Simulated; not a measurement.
# NdS2RbNa4Ga4, PBE: a self-consistent calculation at fixed positions

Program: an electronic-structure code (development build), plane waves with its own PAW datasets. The cell is a stack of two films. It was generated, and needn't be a real material.

## Input

Lengths are in Å, energies in eV and positions fractional. Keys for the starting density, mixing and convergence are left out.

```yaml
crystal:
  lattice:
    - [4.09945, -0.000481, 0.000456]
    - [2.050141, -3.548728, -0.000286]
    - [0.002335, 0.003036, 20.956943]
  atoms:
    - { symbol: Nd, position: [0.991672, 0.332209, 0.257105] }
    - { symbol: S, position: [0.69463, 0.058031, 0.345739] }
    - { symbol: S, position: [0.319752, 0.718662, 0.183412] }
    - { symbol: Rb, position: [0.61721, 0.109213, 0.053277] }
    - { symbol: Na, position: [0.315744, 0.027422, 0.425874] }
    - { symbol: Na, position: [0.641237, 0.384509, 0.573164] }
    - { symbol: Na, position: [0.962579, 0.702553, 0.722234] }
    - { symbol: Na, position: [0.235715, 0.0795, 0.874457] }
    - { symbol: Ga, position: [0.980148, 0.709915, 0.516669] }
    - { symbol: Ga, position: [0.309661, 0.026697, 0.641357] }
    - { symbol: Ga, position: [0.689732, 0.302579, 0.802808] }
    - { symbol: Ga, position: [0.953849, 0.640135, 0.934487] }
kpoints:
  mp_grid: { grid: [5, 5, 1], shift: [0.0, 0.0, 0.0] }
magnetization:
  spin_polarized: false
scf:
  occupations: { method: fermi_dirac }
  lower_state_search: "off"
hamiltonian:
  pseudopotentials: { kind: paw }
  xc: pbe
basis:
  ecutwfc: 420
```

## Result

- Free energy: -33481.1306 eV per cell, -2790.0942 eV per atom (its zero depends on the PAW datasets)
- Energy extrapolated to zero smearing: -33480.7433 eV per cell
- Valence electrons: 123
- k-points at the start of the run: 13
- Spin: not polarised

Electrons near each atom are the smooth valence density's integral over a sphere (radii in Å: Nd 1.40, S 1.32, Rb 1.40, Na 1.40, Ga 1.40). The spheres may overlap, only waves up to 11 Å⁻¹ are summed, and the values aren't ionic charges.

| Atom | Electrons |
|---|---|
| Nd 1 | 11.47 |
| S 2 | 5.32 |
| S 3 | 5.34 |
| Rb 4 | 7.48 |
| Na 5 | 8.45 |
| Na 6 | 8.59 |
| Na 7 | 8.38 |
| Na 8 | 8.60 |
| Ga 9 | 11.76 |
| Ga 10 | 11.76 |
| Ga 11 | 11.75 |
| Ga 12 | 11.79 |

Long-wave Fourier components of the smooth valence density, as its integral over the cell times exp(-iG·r), in electrons:

| h k l | d, Å | Re | Im |
|---|---|---|---|
| 0 0 1 | 20.957 | -9.41 | 16.9 |
| 0 0 2 | 10.479 | -1.71 | 4.95 |
| 0 0 3 | 6.986 | -5.94 | 18.5 |
| 0 0 4 | 5.239 | 3.38 | -1.56 |
| 0 0 5 | 4.191 | -1.09 | -5.20 |
| 1 1 0 | 3.550 | -11.2 | -0.14 |
| 1 0 0 | 3.549 | 13.6 | 1.55 |
| 0 1 0 | 3.549 | 6.19 | -4.22 |
| 1 1 1 | 3.500 | -4.68 | 6.38 |
| 1 1 -1 | 3.500 | 3.04 | 3.15 |
| 1 0 1 | 3.500 | -1.36 | 6.64 |
| 1 0 -1 | 3.499 | 5.47 | 4.96 |
| 0 1 -1 | 3.499 | -3.03 | -2.56 |
| 0 1 1 | 3.498 | -7.91 | -4.24 |

This state isn't known to be the ground state.
